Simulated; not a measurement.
# O7Zn2V2, a composed functional +U: a self-consistent calculation at fixed positions

Program: an electronic-structure code (development build), plane waves with its own PAW datasets. The cell is strained, with displaced atoms. It was generated, and needn't be a real material.

## Input

Lengths are in Å, energies in eV and positions fractional. Keys for the starting density, mixing and convergence are left out.

```yaml
crystal:
  lattice:
    - [3.47365286, 4.25377205, -0.06443011]
    - [3.37273348, -4.17087356, -0.03861034]
    - [1.62931365, 0.03348881, -5.16232814]
  atoms:
    - { symbol: O, position: [0.41045956, 0.4105432, 0.79191814] }
    - { symbol: O, position: [0.58765277, 0.58778146, 0.20840742] }
    - { symbol: O, position: [0.36676819, 0.06453729, 0.28881582] }
    - { symbol: O, position: [0.94216403, 0.63282223, 0.70926629] }
    - { symbol: O, position: [0.63166802, 0.94674955, 0.70402281] }
    - { symbol: O, position: [0.06135124, 0.37076374, 0.28954614] }
    - { symbol: Zn, position: [0.31412591, 0.68635947, 0.50876426] }
    - { symbol: Zn, position: [0.68705399, 0.31355343, 0.50133777] }
    - { symbol: V, position: [0.21350038, 0.20943831, 0.10089951], spin: 2.0 }
    - { symbol: V, position: [0.78566616, 0.78710923, 0.90498837], spin: 2.0 }
    - { symbol: O, position: [0.00269972, 0.00143425, 0.99628638] }
kpoints:
  mp_grid: { grid: [4, 4, 4], shift: [0.0, 0.0, 0.0] }
magnetization:
  spin_polarized: true
scf:
  occupations: { method: tetrahedron }
hamiltonian:
  pseudopotentials: { kind: paw }
  xc: { exchange: r2scan, correlation: pbesol }
  hubbard:
    projectors: all-electron-ortho-atomic
    sites: [{ species: V, l: d, u_eff: 1.82 }]
basis:
  ecutwfc: 500
```

## Result

- Free energy: -16493.3617 eV per cell, -1499.3965 eV per atom (its zero depends on the PAW datasets)
- Valence electrons: 92
- k-points at the start of the run: 36
- Spin: collinear, with every site's spin moment under 0.01 μB

Electrons near each atom are the smooth valence density's integral over a sphere (radii in Å: O 0.95, Zn 1.40, V 1.40). The spheres may overlap, only waves up to 11 Å⁻¹ are summed, and the values aren't ionic charges.

| Atom | Electrons |
|---|---|
| O 1 | 5.72 |
| O 2 | 5.72 |
| O 3 | 5.81 |
| O 4 | 5.77 |
| O 5 | 5.75 |
| O 6 | 5.78 |
| Zn 7 | 11.06 |
| Zn 8 | 11.13 |
| V 9 | 14.93 |
| V 10 | 14.63 |
| O 11 | 5.92 |

Long-wave Fourier components of the smooth valence density, as the integral over the cell of the density times exp(-iG·r), in electrons:

| h k l | d, Å | Re | Im |
|---|---|---|---|
| 1 0 0 | 5.198 | -4.26 | -0.26 |
| 0 0 1 | 5.137 | -0.41 | 0.41 |
| 0 1 0 | 5.092 | -3.96 | -0.35 |
| 1 0 1 | 4.234 | -3.07 | -0.27 |
| 1 -1 0 | 4.211 | 14.3 | -0.27 |
| 0 1 1 | 4.159 | -3.67 | 0.05 |
| 1 -1 1 | 3.265 | 34.5 | -1.17 |
| 1 0 -1 | 3.261 | 26.5 | 0.05 |
| 1 1 0 | 3.248 | -5.97 | 0.12 |
| 1 -1 -1 | 3.248 | 35.3 | 0.53 |
| 1 1 1 | 3.246 | -40.3 | 0.67 |
| 0 1 -1 | 3.243 | 27.0 | 0.22 |
| 2 0 1 | 2.602 | -4.63 | 0.07 |
| 2 0 0 | 2.599 | -11.1 | -0.22 |

This state isn't known to be the ground state.
